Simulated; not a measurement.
# Cl4Os, PBE: a self-consistent calculation at fixed positions

Program: an electronic-structure code (development build), plane waves with its own PAW datasets. The cell is strained, with displaced atoms. It was generated, and needn't be a real material.

## Input

Lengths are in Å, energies in eV and positions fractional. Keys for the starting density, mixing and convergence are left out.

```yaml
crystal:
  lattice:
    - [4.035439, 4.241227, -0.061628]
    - [4.135176, -4.336209, 0.085764]
    - [-0.010836, 0.063021, -3.535876]
  atoms:
    - { symbol: Cl, position: [0.184152, 0.805244, 0.528395] }
    - { symbol: Cl, position: [0.852597, 0.208828, 0.497782] }
    - { symbol: Os, position: [0.993256, 0.99786, 0.019387] }
    - { symbol: Cl, position: [0.284423, 0.26266, 0.897971] }
    - { symbol: Cl, position: [0.701124, 0.674001, 0.06338] }
kpoints:
  mp_grid: { grid: [3, 3, 5], shift: [0.0, 0.0, 0.5] }
magnetization:
  spin_polarized: true
scf:
  occupations: { method: fermi_dirac }
hamiltonian:
  pseudopotentials: { kind: paw }
  xc: pbe
basis:
  ecutwfc: 420
```

## Result

- Free energy: -15703.6072 eV per cell, -3140.7214 eV per atom (its zero depends on the PAW datasets)
- Energy extrapolated to zero smearing: -15703.5741 eV per cell
- Valence electrons: 44
- k-points at the start of the run: 23
- Spin: collinear
- Total spin moment of the cell: about 1.9 μB

Electrons near each atom are the smooth valence density's integral over a sphere (radii in Å: Cl 1.28, Os 1.40). The spheres may overlap, only waves up to 11 Å⁻¹ are summed, and the values aren't ionic charges. The spin moments are the program's own, from other spheres that don't overlap.

| Atom | Electrons | Spin moment, μB |
|---|---|---|
| Cl 1 | 6.24 | 0.04 |
| Cl 2 | 6.31 | 0.07 |
| Os 3 | 14.74 | 0.98 |
| Cl 4 | 6.20 | 0.15 |
| Cl 5 | 6.10 | 0.16 |

Long-wave Fourier components of the smooth valence density, as its integral over the cell times exp(-iG·r), in electrons:

| h k l | d, Å | Re | Im |
|---|---|---|---|
| 0 1 0 | 5.983 | 13.8 | -0.56 |
| 1 0 0 | 5.846 | 16.1 | -0.24 |
| 1 -1 0 | 4.286 | 15.0 | -0.73 |
| 1 1 0 | 4.084 | 12.3 | -2.86 |
| 0 0 1 | 3.534 | 9.13 | 0.29 |
| 0 1 -1 | 3.081 | 2.54 | 0.75 |
| 1 0 1 | 3.052 | 7.96 | 0.17 |
| 0 1 1 | 3.006 | 7.77 | -0.12 |
| 1 0 -1 | 2.998 | -0.04 | 1.94 |
| 0 2 0 | 2.991 | -2.05 | -1.64 |
| 2 0 0 | 2.923 | -0.17 | 0.88 |
| 1 -1 1 | 2.775 | 17.9 | -1.61 |
| 1 -2 0 | 2.717 | 1.05 | 0.88 |
| 1 -1 -1 | 2.681 | 16.1 | -0.12 |

This state isn't known to be the ground state.
